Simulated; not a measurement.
# Au2Cl6Cs2, a composed functional: a self-consistent calculation at fixed positions

Program: an electronic-structure code (development build), plane waves with its own PAW datasets. The cell is a known structure type with other elements put in, at an estimated volume. It was generated, and needn't be a real material.

## Input

Lengths are in Å, energies in eV and positions fractional. Keys for the starting density, mixing and convergence are left out.

```yaml
crystal:
  lattice:
    - [0.0, 7.460069, 0.0]
    - [7.460069, 0.0, 0.0]
    - [3.730034, 3.730034, -5.43598]
  atoms:
    - { symbol: Au, position: [0.0, 0.0, 0.0] }
    - { symbol: Au, position: [0.5, 0.5, 0.0] }
    - { symbol: Cl, position: [0.222, 0.222, 0.0] }
    - { symbol: Cl, position: [0.222, 0.778, 0.0] }
    - { symbol: Cl, position: [0.778, 0.778, 0.0] }
    - { symbol: Cl, position: [0.778, 0.222, 0.0] }
    - { symbol: Cl, position: [0.7122, 0.7122, 0.5756] }
    - { symbol: Cl, position: [0.2878, 0.2878, 0.4244] }
    - { symbol: Cs, position: [0.75, 0.25, 0.5] }
    - { symbol: Cs, position: [0.25, 0.75, 0.5] }
kpoints:
  mp_grid: { grid: [2, 2, 2], shift: [0, 0, 0] }
magnetization:
  spin_polarized: false
scf:
  occupations: { method: fermi_dirac }
hamiltonian:
  pseudopotentials: { kind: paw }
  xc: { exchange: pbe, correlation: pbe, exx: { coeff: 0.183 } }
basis:
  ecutwfc: 420
```

## Result

The hybrid ran on the mesh above. Its free energy and density were then corrected to a 3×3×4 mesh, by adding the change that a PBE run showed between the two meshes.

- Free energy: -44137.5221 eV per cell, -4413.7522 eV per atom (its zero depends on the PAW datasets)
- Valence electrons: 98
- k-points at the start of the run: 4
- Spin: not polarised

Electrons near each atom are the smooth valence density's integral over a sphere (radii in Å: Au 1.40, Cl 1.28, Cs 1.40). The spheres may overlap, only waves up to 11 Å⁻¹ are summed, and the values aren't ionic charges.

| Atom | Electrons |
|---|---|
| Au 1 | 17.93 |
| Au 2 | 17.86 |
| Cl 3 | 6.23 |
| Cl 4 | 6.23 |
| Cl 5 | 6.23 |
| Cl 6 | 6.23 |
| Cl 7 | 6.27 |
| Cl 8 | 6.27 |
| Cs 9 | 6.68 |
| Cs 10 | 6.68 |

Long-wave Fourier components of the smooth valence density, as its integral over the cell times exp(-iG·r), in electrons:

| h k l | d, Å | Re | Im |
|---|---|---|---|
| 0 1 0 | 6.151 | 1.26 | 0.00 |
| 0 1 1 | 6.151 | 1.26 | 0.00 |
| 1 0 0 | 6.151 | 1.26 | 0.00 |
| 1 0 1 | 6.151 | 1.26 | 0.00 |
| 0 0 1 | 5.436 | 32.5 | 0.00 |
| 1 1 1 | 5.275 | 31.9 | 0.00 |
| 1 -1 0 | 5.275 | 31.9 | 0.00 |
| 1 1 2 | 3.786 | 28.6 | 0.00 |
| 1 -1 1 | 3.786 | 28.6 | 0.00 |
| 1 -1 -1 | 3.786 | 28.6 | 0.00 |
| 1 1 0 | 3.786 | 28.6 | 0.00 |
| 0 2 1 | 3.730 | 27.9 | 0.00 |
| 2 0 1 | 3.730 | 27.9 | 0.00 |
| 0 1 2 | 3.260 | 7.75 | 0.00 |

This state isn't known to be the ground state.
